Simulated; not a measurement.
# Mg4Sn3SiSr4, a composed functional: a self-consistent calculation at fixed positions

Program: an electronic-structure code (development build), plane waves with its own PAW datasets. The cell is a crystal's, with a point defect. It was generated, and needn't be a real material.

## Input

Lengths are in Å, energies in eV and positions fractional. Keys for the starting density, mixing and convergence are left out.

```yaml
crystal:
  lattice:
    - [8.026128, -0.084187, 0.146877]
    - [-0.050636, 4.89483, 0.043998]
    - [0.157112, 0.078249, 8.909724]
  atoms:
    - { symbol: Mg, position: [0.626153, 0.236354, 0.031302] }
    - { symbol: Mg, position: [0.880621, 0.735421, 0.581298] }
    - { symbol: Mg, position: [0.169586, 0.247577, 0.409018] }
    - { symbol: Mg, position: [0.38954, 0.713834, 0.936631] }
    - { symbol: Sn, position: [0.234356, 0.277199, 0.123387] }
    - { symbol: Sn, position: [0.230376, 0.718775, 0.602883] }
    - { symbol: Sn, position: [0.787979, 0.246792, 0.378824] }
    - { symbol: Si, position: [0.730166, 0.737057, 0.898348] }
    - { symbol: Sr, position: [0.482059, 0.25779, 0.669986] }
    - { symbol: Sr, position: [0.970428, 0.701111, 0.227064] }
    - { symbol: Sr, position: [0.029445, 0.221817, 0.798176] }
    - { symbol: Sr, position: [0.479966, 0.744875, 0.269093] }
kpoints:
  mp_grid: { grid: [3, 4, 2], shift: [0.0, 0.0, 0.0] }
magnetization:
  spin_polarized: false
scf:
  occupations: { method: fermi_dirac }
  lower_state_search: "off"
hamiltonian:
  pseudopotentials: { kind: paw }
  xc: { exchange: r2scan, correlation: pbesol }
basis:
  ecutwfc: 500
```

## Result

- Free energy: -40750.9257 eV per cell, -3395.9105 eV per atom (its zero depends on the PAW datasets)
- Energy extrapolated to zero smearing: -40750.9144 eV per cell
- Valence electrons: 126
- k-points at the start of the run: 14
- Spin: not polarised

Electrons near each atom are the smooth valence density's integral over a sphere (radii in Å: Mg 1.40, Sn 1.40, Si 1.40, Sr 1.40). The spheres may overlap, only waves up to 11 Å⁻¹ are summed, and the values aren't ionic charges.

| Atom | Electrons |
|---|---|
| Mg 1 | 8.81 |
| Mg 2 | 8.83 |
| Mg 3 | 8.97 |
| Mg 4 | 8.86 |
| Sn 5 | 12.44 |
| Sn 6 | 12.43 |
| Sn 7 | 12.37 |
| Si 8 | 3.09 |
| Sr 9 | 8.02 |
| Sr 10 | 8.11 |
| Sr 11 | 8.00 |
| Sr 12 | 8.03 |

Long-wave Fourier components of the smooth valence density, as its integral over the cell times exp(-iG·r), in electrons:

| h k l | d, Å | Re | Im |
|---|---|---|---|
| 0 0 1 | 8.904 | -7.37 | -8.29 |
| 1 0 0 | 8.021 | 2.95 | -12.8 |
| 1 0 1 | 6.070 | -12.4 | -4.73 |
| 1 0 -1 | 5.855 | -20.2 | -0.44 |
| 0 1 0 | 4.893 | -7.44 | -9.05 |
| 0 0 2 | 4.452 | 3.80 | -7.09 |
| 0 1 1 | 4.322 | -11.5 | -4.33 |
| 0 1 -1 | 4.256 | 11.1 | -7.17 |
| 1 -1 0 | 4.218 | -4.11 | 5.58 |
| 1 1 0 | 4.138 | 3.70 | 3.27 |
| 2 0 0 | 4.011 | -10.1 | 3.60 |
| 1 0 2 | 3.954 | -20.5 | 2.30 |
| 1 0 -2 | 3.834 | 8.20 | -0.87 |
| 1 -1 1 | 3.816 | 8.62 | 3.82 |

This state isn't known to be the ground state.
